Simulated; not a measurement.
# RhAs, r2SCAN0: a self-consistent calculation at fixed positions

Program: an electronic-structure code (development build), plane waves with its own PAW datasets. The cell is a crystal's, with a point defect. It was generated, and needn't be a real material.

## Input

Lengths are in Å, energies in eV and positions fractional. Keys for the starting density, mixing and convergence are left out.

```yaml
crystal:
  lattice:
    - [-0.103843, 2.801168, 2.717375]
    - [2.83253, -0.138951, 2.752482]
    - [2.713517, 2.717262, -0.019937]
  atoms:
    - { symbol: Rh, position: [0.269979, 0.18399, 0.275419], spin: 1.0 }
    - { symbol: As, position: [0.980284, 0.940821, 0.051632], spin: 0.0 }
kpoints:
  mp_grid: { grid: [6, 5, 6], shift: [0, 0, 0] }
magnetization:
  spin_polarized: true
scf:
  occupations: { method: fermi_dirac, width: 0.0135 }
hamiltonian:
  pseudopotentials: { kind: paw }
  xc: r2scan0
basis:
  ecutwfc: 500
```

## Result

- Free energy: -11277.6007 eV per cell, -5638.8003 eV per atom (its zero depends on the PAW datasets)
- Energy extrapolated to zero smearing: -11277.6007 eV per cell
- Valence electrons: 32
- k-points at the start of the run: 92
- Spin: collinear, with every site's spin moment under 0.01 μB

Electrons near each atom are the smooth valence density's integral over a sphere (radii in Å: Rh 1.40, As 1.40). The spheres may overlap, only waves up to 11 Å⁻¹ are summed, and the values aren't ionic charges.

| Atom | Electrons |
|---|---|
| Rh 1 | 16.39 |
| As 2 | 14.24 |

Long-wave Fourier components of the smooth valence density, as the integral over the cell of the density times exp(-iG·r), in electrons:

| h k l | d, Å | Re | Im |
|---|---|---|---|
| 0 1 0 | 3.341 | 14.6 | -6.74 |
| 1 0 0 | 3.285 | 9.03 | -10.1 |
| 0 0 1 | 3.162 | 7.99 | -14.3 |
| 1 1 1 | 3.131 | 8.65 | 12.7 |
| 1 0 1 | 2.822 | -0.36 | 0.96 |
| 0 1 1 | 2.818 | -0.25 | -2.14 |
| 1 1 0 | 2.744 | -1.21 | 1.60 |
| 1 -1 0 | 2.077 | 13.2 | -5.45 |
| 0 1 -1 | 1.987 | 11.0 | 8.15 |
| 1 2 1 | 1.970 | 11.6 | 7.01 |
| 1 0 -1 | 1.962 | 12.8 | 3.26 |
| 2 1 1 | 1.948 | 13.1 | 2.05 |
| 1 1 2 | 1.920 | 13.1 | -1.24 |
| 1 -1 1 | 1.745 | 1.77 | -7.32 |

This state isn't known to be the ground state.
